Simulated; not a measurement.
# C6Ba2MoNi, PBE: a self-consistent calculation at fixed positions

Program: an electronic-structure code (development build), plane waves with its own PAW datasets. The cell is a known structure type with other elements put in, at an estimated volume. It was generated, and needn't be a real material.

## Input

Lengths are in Å, energies in eV and positions fractional. Keys for the starting density, mixing and convergence are left out.

```yaml
crystal:
  lattice:
    - [0.0, 4.081415, 4.081415]
    - [4.081415, 0.0, 4.081415]
    - [4.081415, 4.081415, 0.0]
  atoms:
    - { symbol: C, position: [0.7386, 0.2614, 0.2614] }
    - { symbol: C, position: [0.2614, 0.7386, 0.2614] }
    - { symbol: C, position: [0.2614, 0.7386, 0.7386] }
    - { symbol: C, position: [0.7386, 0.2614, 0.7386] }
    - { symbol: C, position: [0.2614, 0.2614, 0.7386] }
    - { symbol: C, position: [0.7386, 0.7386, 0.2614] }
    - { symbol: Ba, position: [0.25, 0.25, 0.25] }
    - { symbol: Ba, position: [0.75, 0.75, 0.75] }
    - { symbol: Mo, position: [0.5, 0.5, 0.5] }
    - { symbol: Ni, position: [0.0, 0.0, 0.0] }
kpoints:
  mp_grid: { grid: [4, 4, 4], shift: [0.0, 0.0, 0.0] }
magnetization:
  spin_polarized: false
scf:
  occupations: { method: fermi_dirac }
  lower_state_search: "off"
hamiltonian:
  pseudopotentials: { kind: paw }
  xc: pbe
basis:
  ecutwfc: 420
```

## Result

- Free energy: -24185.1249 eV per cell, -2418.5125 eV per atom (its zero depends on the PAW datasets)
- Energy extrapolated to zero smearing: -24184.9543 eV per cell
- Valence electrons: 76
- k-points at the start of the run: 8
- Spin: not polarised

Electrons near each atom are the smooth valence density's integral over a sphere (radii in Å: C 1.06, Ba 1.40, Mo 1.40, Ni 1.38). The spheres may overlap, only waves up to 11 Å⁻¹ are summed, and the values aren't ionic charges.

| Atom | Electrons |
|---|---|
| C 1 | 3.58 |
| C 2 | 3.58 |
| C 3 | 3.58 |
| C 4 | 3.58 |
| C 5 | 3.58 |
| C 6 | 3.58 |
| Ba 7 | 7.51 |
| Ba 8 | 7.51 |
| Mo 9 | 14.12 |
| Ni 10 | 17.95 |

Long-wave Fourier components of the smooth valence density, as its integral over the cell times exp(-iG·r), in electrons:

| h k l | d, Å | Re | Im |
|---|---|---|---|
| 0 0 1 | 4.713 | 3.69 | 0.00 |
| 0 1 0 | 4.713 | 3.69 | 0.00 |
| 1 0 0 | 4.713 | 3.69 | 0.00 |
| 1 1 1 | 4.713 | 3.69 | 0.00 |
| 0 1 1 | 4.081 | 20.3 | 0.00 |
| 1 0 1 | 4.081 | 20.3 | 0.00 |
| 1 1 0 | 4.081 | 20.3 | 0.00 |
| 0 1 -1 | 2.886 | 22.7 | 0.00 |
| 1 0 -1 | 2.886 | 22.7 | 0.00 |
| 1 1 2 | 2.886 | 22.7 | 0.00 |
| 1 2 1 | 2.886 | 22.7 | 0.00 |
| 1 -1 0 | 2.886 | 22.7 | 0.00 |
| 2 1 1 | 2.886 | 22.7 | 0.00 |
| 0 1 2 | 2.461 | 6.34 | 0.00 |

This state isn't known to be the ground state.
